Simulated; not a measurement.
# S2Cu4O4, PBE: a self-consistent calculation at fixed positions

Program: an electronic-structure code (development build), plane waves with its own PAW datasets. The cell is disordered. It was generated, and needn't be a real material.

## Input

Lengths are in Å, energies in eV and positions fractional. Keys for the starting density, mixing and convergence are left out.

```yaml
crystal:
  lattice:
    - [6.214633, 1.205488, -0.247181]
    - [0.285356, 4.386508, 1.005916]
    - [-0.262428, -2.909987, 3.994365]
  atoms:
    - { symbol: S, position: [0.549492, 0.490759, 0.123596] }
    - { symbol: S, position: [0.305547, 0.267048, 0.705867] }
    - { symbol: Cu, position: [0.974501, 0.197533, 0.33828] }
    - { symbol: Cu, position: [0.58506, 0.07938, 0.358333] }
    - { symbol: Cu, position: [0.272573, 0.8617, 0.902365] }
    - { symbol: Cu, position: [0.8383, 0.588345, 0.89461] }
    - { symbol: O, position: [0.60592, 0.015873, 0.818925] }
    - { symbol: O, position: [0.883883, 0.024191, 0.776874] }
    - { symbol: O, position: [0.264172, 0.780545, 0.320671] }
    - { symbol: O, position: [0.16478, 0.403166, 0.10091] }
kpoints:
  mp_grid: { grid: [3, 5, 4], shift: [0.5, 0.0, 0.0] }
magnetization:
  spin_polarized: false
scf:
  occupations: { method: fermi_dirac }
  lower_state_search: "off"
hamiltonian:
  pseudopotentials: { kind: paw }
  xc: pbe
basis:
  ecutwfc: 420
```

## Result

- Free energy: -30558.8457 eV per cell, -3055.8846 eV per atom (its zero depends on the PAW datasets)
- Energy extrapolated to zero smearing: -30558.7645 eV per cell
- Valence electrons: 112
- k-points at the start of the run: 31
- Spin: not polarised

Electrons near each atom are the smooth valence density's integral over a sphere (radii in Å: S 1.32, Cu 1.40, O 0.95). The spheres may overlap, only waves up to 11 Å⁻¹ are summed, and the values aren't ionic charges.

| Atom | Electrons |
|---|---|
| S 1 | 5.33 |
| S 2 | 5.40 |
| Cu 3 | 18.17 |
| Cu 4 | 18.33 |
| Cu 5 | 18.39 |
| Cu 6 | 18.20 |
| O 7 | 5.46 |
| O 8 | 5.37 |
| O 9 | 5.42 |
| O 10 | 5.44 |

Long-wave Fourier components of the smooth valence density, as its integral over the cell times exp(-iG·r), in electrons:

| h k l | d, Å | Re | Im |
|---|---|---|---|
| 1 0 0 | 6.113 | 4.96 | 3.09 |
| 0 0 1 | 4.517 | 14.2 | -4.13 |
| 0 1 0 | 4.075 | 18.9 | -5.24 |
| 1 0 -1 | 3.847 | 4.07 | -7.87 |
| 0 1 -1 | 3.795 | 6.93 | 30.1 |
| 1 1 0 | 3.711 | -3.20 | -11.8 |
| 1 1 -1 | 3.685 | -6.74 | -4.85 |
| 1 0 1 | 3.450 | 4.28 | -5.09 |
| 1 -1 0 | 3.141 | -24.7 | 0.68 |
| 2 0 0 | 3.056 | -4.33 | 6.23 |
| 1 -1 1 | 2.901 | 22.0 | -14.8 |
| 2 1 -1 | 2.759 | -6.76 | 10.4 |
| 2 1 0 | 2.687 | -4.85 | -43.3 |
| 2 0 -1 | 2.676 | -4.99 | 37.0 |

This state isn't known to be the ground state.
